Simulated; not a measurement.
# Yb2Pd2K2O6, PBE: a self-consistent calculation at fixed positions

Program: an electronic-structure code (development build), plane waves with its own PAW datasets. The cell is a known structure type with other elements put in, then strained and with its atoms displaced. It was generated, and needn't be a real material.

## Input

Lengths are in Å, energies in eV and positions fractional. Keys for the starting density, mixing and convergence are left out.

```yaml
crystal:
  lattice:
    - [0.021002, 3.849321, -0.043733]
    - [6.390821, -1.889678, -0.059818]
    - [1.8956, 0.089025, -6.841788]
  atoms:
    - { symbol: Yb, position: [0.661391, 0.310662, 0.921591] }
    - { symbol: Yb, position: [0.338911, 0.70612, 0.09777] }
    - { symbol: Pd, position: [0.987129, 0.035521, 0.191195] }
    - { symbol: Pd, position: [0.989769, 0.987503, 0.801601] }
    - { symbol: K, position: [0.356352, 0.701173, 0.541163] }
    - { symbol: K, position: [0.635188, 0.29507, 0.43061] }
    - { symbol: O, position: [0.869034, 0.685144, 0.860815] }
    - { symbol: O, position: [0.138548, 0.341817, 0.160967] }
    - { symbol: O, position: [0.518021, 0.975876, 0.842213] }
    - { symbol: O, position: [0.462906, 0.99867, 0.20592] }
    - { symbol: O, position: [0.204834, 0.340492, 0.700166] }
    - { symbol: O, position: [0.802165, 0.685375, 0.278534] }
kpoints:
  mp_grid: { grid: [5, 3, 3], shift: [0.5, 0.5, 0.5] }
magnetization:
  spin_polarized: false
scf:
  occupations: { method: fermi_dirac }
  lower_state_search: "off"
hamiltonian:
  pseudopotentials: { kind: paw }
  xc: pbe
basis:
  ecutwfc: 420
```

## Result

- Free energy: -48019.7666 eV per cell, -4001.6472 eV per atom (its zero depends on the PAW datasets)
- Energy extrapolated to zero smearing: -48019.4997 eV per cell
- Valence electrons: 138
- k-points at the start of the run: 23
- Spin: not polarised

Electrons near each atom are the smooth valence density's integral over a sphere (radii in Å: Yb 1.40, Pd 1.40, K 1.40, O 0.95). The spheres may overlap, only waves up to 11 Å⁻¹ are summed, and the values aren't ionic charges.

| Atom | Electrons |
|---|---|
| Yb 1 | 22.05 |
| Yb 2 | 22.30 |
| Pd 3 | 17.95 |
| Pd 4 | 18.05 |
| K 5 | 8.01 |
| K 6 | 7.97 |
| O 7 | 5.69 |
| O 8 | 5.69 |
| O 9 | 5.83 |
| O 10 | 5.79 |
| O 11 | 5.60 |
| O 12 | 5.65 |

Long-wave Fourier components of the smooth valence density, as its integral over the cell times exp(-iG·r), in electrons:

| h k l | d, Å | Re | Im |
|---|---|---|---|
| 0 0 1 | 6.816 | 42.1 | -4.68 |
| 0 1 0 | 6.147 | 13.8 | 0.19 |
| 0 1 1 | 5.371 | 18.3 | -0.17 |
| 0 1 -1 | 4.038 | -6.86 | 0.14 |
| 1 0 0 | 3.677 | -0.60 | 0.87 |
| 1 -1 0 | 3.668 | -2.78 | 3.35 |
| 0 1 2 | 3.412 | -6.03 | 0.07 |
| 0 0 2 | 3.408 | -12.6 | -0.12 |
| 1 0 1 | 3.389 | -12.1 | 4.95 |
| 1 -1 -1 | 3.317 | -21.1 | -4.72 |
| 0 2 1 | 3.151 | -22.1 | 6.37 |
| 1 -1 1 | 3.150 | 4.71 | 2.15 |
| 1 0 -1 | 3.103 | 8.92 | 0.91 |
| 0 2 0 | 3.074 | -13.8 | 2.40 |

This state isn't known to be the ground state.
